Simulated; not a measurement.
# Na5ReO6, a composed functional: a self-consistent calculation at fixed positions

Program: an electronic-structure code (development build), plane waves with its own PAW datasets. The cell is a slab in vacuum. It was generated, and needn't be a real material.

## Input

Lengths are in Å, energies in eV and positions fractional. Keys for the starting density, mixing and convergence are left out.

```yaml
crystal:
  lattice:
    - [5.609235, 0.0, 0.0]
    - [0.803779, -5.032585, 0.0]
    - [0.0, 0.0, 13.399435]
  atoms:
    - { symbol: Na, position: [0.107622, 0.158173, 0.127493] }
    - { symbol: Na, position: [0.014107, 0.654841, 0.019848] }
    - { symbol: Na, position: [0.646293, 0.922271, 0.184464] }
    - { symbol: Na, position: [0.740279, 0.427445, 0.297133] }
    - { symbol: Na, position: [0.57413, 0.399723, 0.079306] }
    - { symbol: Re, position: [0.192695, 0.671901, 0.238321] }
    - { symbol: O, position: [0.317948, 0.768713, 0.127641] }
    - { symbol: O, position: [0.005288, 0.988106, 0.266749] }
    - { symbol: O, position: [0.803561, 0.037518, 0.026557] }
    - { symbol: O, position: [0.376706, 0.357014, 0.22025] }
    - { symbol: O, position: [0.928496, 0.570988, 0.175643] }
    - { symbol: O, position: [0.452918, 0.791258, 0.311794] }
kpoints:
  mp_grid: { grid: [3, 4, 1], shift: [0.0, 0.5, 0.0] }
magnetization:
  spin_polarized: false
scf:
  occupations: { method: fermi_dirac, width: 0.0299 }
  lower_state_search: "off"
hamiltonian:
  pseudopotentials: { kind: paw }
  xc: { exchange: pbe, correlation: lyp }
basis:
  ecutwfc: 420
```

## Result

- Free energy: -21702.0199 eV per cell, -1808.5017 eV per atom (its zero depends on the PAW datasets)
- Energy extrapolated to zero smearing: -21702.0199 eV per cell
- Valence electrons: 96
- k-points at the start of the run: 6
- Spin: not polarised

Electrons near each atom are the smooth valence density's integral over a sphere (radii in Å: Na 1.40, Re 1.40, O 0.95). The spheres may overlap, only waves up to 11 Å⁻¹ are summed, and the values aren't ionic charges.

| Atom | Electrons |
|---|---|
| Na 1 | 8.72 |
| Na 2 | 8.50 |
| Na 3 | 8.65 |
| Na 4 | 8.47 |
| Na 5 | 8.51 |
| Re 6 | 15.30 |
| O 7 | 5.84 |
| O 8 | 5.73 |
| O 9 | 5.50 |
| O 10 | 5.81 |
| O 11 | 5.80 |
| O 12 | 5.63 |

Long-wave Fourier components of the smooth valence density, as its integral over the cell times exp(-iG·r), in electrons:

| h k l | d, Å | Re | Im |
|---|---|---|---|
| 0 0 1 | 13.399 | 35.5 | -70.2 |
| 0 0 2 | 6.700 | -26.1 | -29.7 |
| 1 0 0 | 5.539 | 6.66 | -1.79 |
| 1 0 1 | 5.119 | 2.10 | 0.50 |
| 1 0 -1 | 5.119 | 13.4 | 2.54 |
| 0 1 0 | 5.033 | -6.66 | 13.6 |
| 0 1 1 | 4.711 | 10.3 | 7.22 |
| 0 1 -1 | 4.711 | -11.2 | -4.04 |
| 0 0 3 | 4.466 | -2.41 | 8.84 |
| 1 0 2 | 4.269 | -0.58 | 6.22 |
| 1 0 -2 | 4.269 | 8.92 | 12.3 |
| 1 1 0 | 4.057 | 13.7 | 6.48 |
| 0 1 2 | 4.024 | 2.11 | -8.39 |
| 0 1 -2 | 4.024 | 4.46 | -6.75 |

This state isn't known to be the ground state.
